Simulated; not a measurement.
# Mn2Br6Cs2, PBE: a self-consistent calculation at fixed positions

Program: an electronic-structure code (development build), plane waves with its own PAW datasets. The cell is strained, with displaced atoms. It was generated, and needn't be a real material.

## Input

Lengths are in Å, energies in eV and positions fractional. Keys for the starting density, mixing and convergence are left out.

```yaml
crystal:
  lattice:
    - [3.742505, 6.551877, -0.099096]
    - [-4.269985, 6.856418, -0.007]
    - [-0.07881, -0.052418, 6.667454]
  atoms:
    - { symbol: Mn, position: [0.008008, 0.002263, 0.990302] }
    - { symbol: Mn, position: [0.981477, 0.006614, 0.503876] }
    - { symbol: Br, position: [0.152003, 0.145723, 0.226996] }
    - { symbol: Br, position: [0.834929, 0.310445, 0.757449] }
    - { symbol: Br, position: [0.682876, 0.147874, 0.251173] }
    - { symbol: Br, position: [0.838169, 0.851705, 0.753141] }
    - { symbol: Br, position: [0.142288, 0.700098, 0.243454] }
    - { symbol: Br, position: [0.32216, 0.839531, 0.74501] }
    - { symbol: Cs, position: [0.330601, 0.333803, 0.751028] }
    - { symbol: Cs, position: [0.671812, 0.659406, 0.242282] }
kpoints:
  mp_grid: { grid: [3, 3, 3], shift: [0.5, 0.5, 0.5] }
magnetization:
  spin_polarized: false
scf:
  occupations: { method: fermi_dirac }
  lower_state_search: "off"
hamiltonian:
  pseudopotentials: { kind: paw }
  xc: pbe
basis:
  ecutwfc: 420
```

## Result

- Free energy: -35845.5511 eV per cell, -3584.5551 eV per atom (its zero depends on the PAW datasets)
- Energy extrapolated to zero smearing: -35845.3374 eV per cell
- Valence electrons: 90
- k-points at the start of the run: 14
- Spin: not polarised

Electrons near each atom are the smooth valence density's integral over a sphere (radii in Å: Mn 1.40, Br 1.40, Cs 1.40). The spheres may overlap, only waves up to 11 Å⁻¹ are summed, and the values aren't ionic charges.

| Atom | Electrons |
|---|---|
| Mn 1 | 14.08 |
| Mn 2 | 13.99 |
| Br 3 | 6.08 |
| Br 4 | 6.05 |
| Br 5 | 6.05 |
| Br 6 | 6.06 |
| Br 7 | 6.04 |
| Br 8 | 6.04 |
| Cs 9 | 6.67 |
| Cs 10 | 6.67 |

Long-wave Fourier components of the smooth valence density, as the integral over the cell of the density times exp(-iG·r), in electrons:

| h k l | d, Å | Re | Im |
|---|---|---|---|
| 0 1 0 | 7.108 | 30.3 | -0.44 |
| 1 1 0 | 6.689 | 29.4 | 0.31 |
| 0 0 1 | 6.665 | 1.62 | 1.23 |
| 1 0 0 | 6.638 | 28.9 | 1.70 |
| 0 1 1 | 4.893 | 2.88 | 0.55 |
| 0 1 -1 | 4.832 | -2.71 | -0.71 |
| 1 0 -1 | 4.772 | -1.62 | -2.32 |
| 1 1 -1 | 4.762 | 1.93 | -3.57 |
| 1 1 1 | 4.681 | -2.41 | -1.40 |
| 1 0 1 | 4.638 | 2.96 | -2.19 |
| 1 2 0 | 4.029 | 25.1 | -0.12 |
| 1 -1 0 | 3.996 | 24.6 | 0.98 |
| 2 1 0 | 3.772 | 23.7 | 1.20 |
| 0 2 0 | 3.554 | 8.48 | -1.28 |

This state isn't known to be the ground state. Spin polarisation was switched off, and a magnetic state may lie much lower.
